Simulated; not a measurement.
# TaAs, a composed functional: a self-consistent calculation at fixed positions

Program: an electronic-structure code (development build), plane waves with its own PAW datasets. The cell is a known structure type with other elements put in, at an estimated volume. It was generated, and needn't be a real material.

## Input

Lengths are in Å, energies in eV and positions fractional. Keys for the starting density, mixing and convergence are left out.

```yaml
crystal:
  lattice:
    - [0.0, 2.837119, 2.837119]
    - [2.837119, 0.0, 2.837119]
    - [2.837119, 2.837119, 0.0]
  atoms:
    - { symbol: Ta, position: [0.0, 0.0, 0.0] }
    - { symbol: As, position: [0.25, 0.25, 0.25] }
kpoints:
  mp_grid: { grid: [6, 6, 6], shift: [0.0, 0.0, 0.0] }
magnetization:
  spin_polarized: false
scf:
  occupations: { method: fermi_dirac }
  lower_state_search: "off"
hamiltonian:
  pseudopotentials: { kind: paw }
  xc:
    exchange: { pbe: { weight: 1.0, kappa: 0.704, mu: 0.1297 } }
    correlation: { pbe: { weight: 1.0, beta: 0.0375 } }
basis:
  ecutwfc: 420
```

## Result

- Free energy: -14639.7032 eV per cell, -7319.8516 eV per atom (its zero depends on the PAW datasets)
- Energy extrapolated to zero smearing: -14639.6646 eV per cell
- Valence electrons: 28
- k-points at the start of the run: 16
- Spin: not polarised

Electrons near each atom are the smooth valence density's integral over a sphere (radii in Å: Ta 1.40, As 1.40). The spheres may overlap, only waves up to 11 Å⁻¹ are summed, and the values aren't ionic charges.

| Atom | Electrons |
|---|---|
| Ta 1 | 11.29 |
| As 2 | 14.65 |

Long-wave Fourier components of the smooth valence density, as its integral over the cell times exp(-iG·r), in electrons:

| h k l | d, Å | Re | Im |
|---|---|---|---|
| 0 0 1 | 3.276 | 7.17 | -10.7 |
| 0 1 0 | 3.276 | 7.17 | -10.7 |
| 1 0 0 | 3.276 | 7.17 | -10.7 |
| 1 1 1 | 3.276 | 7.17 | 10.7 |
| 0 1 1 | 2.837 | -3.63 | 0.00 |
| 1 0 1 | 2.837 | -3.63 | 0.00 |
| 1 1 0 | 2.837 | -3.63 | 0.00 |
| 0 1 -1 | 2.006 | 10.7 | 0.00 |
| 1 0 -1 | 2.006 | 10.7 | 0.00 |
| 1 1 2 | 2.006 | 10.7 | 0.00 |
| 1 2 1 | 2.006 | 10.7 | 0.00 |
| 1 -1 0 | 2.006 | 10.7 | 0.00 |
| 2 1 1 | 2.006 | 10.7 | 0.00 |
| 0 1 2 | 1.711 | 2.38 | 5.93 |

This state isn't known to be the ground state.
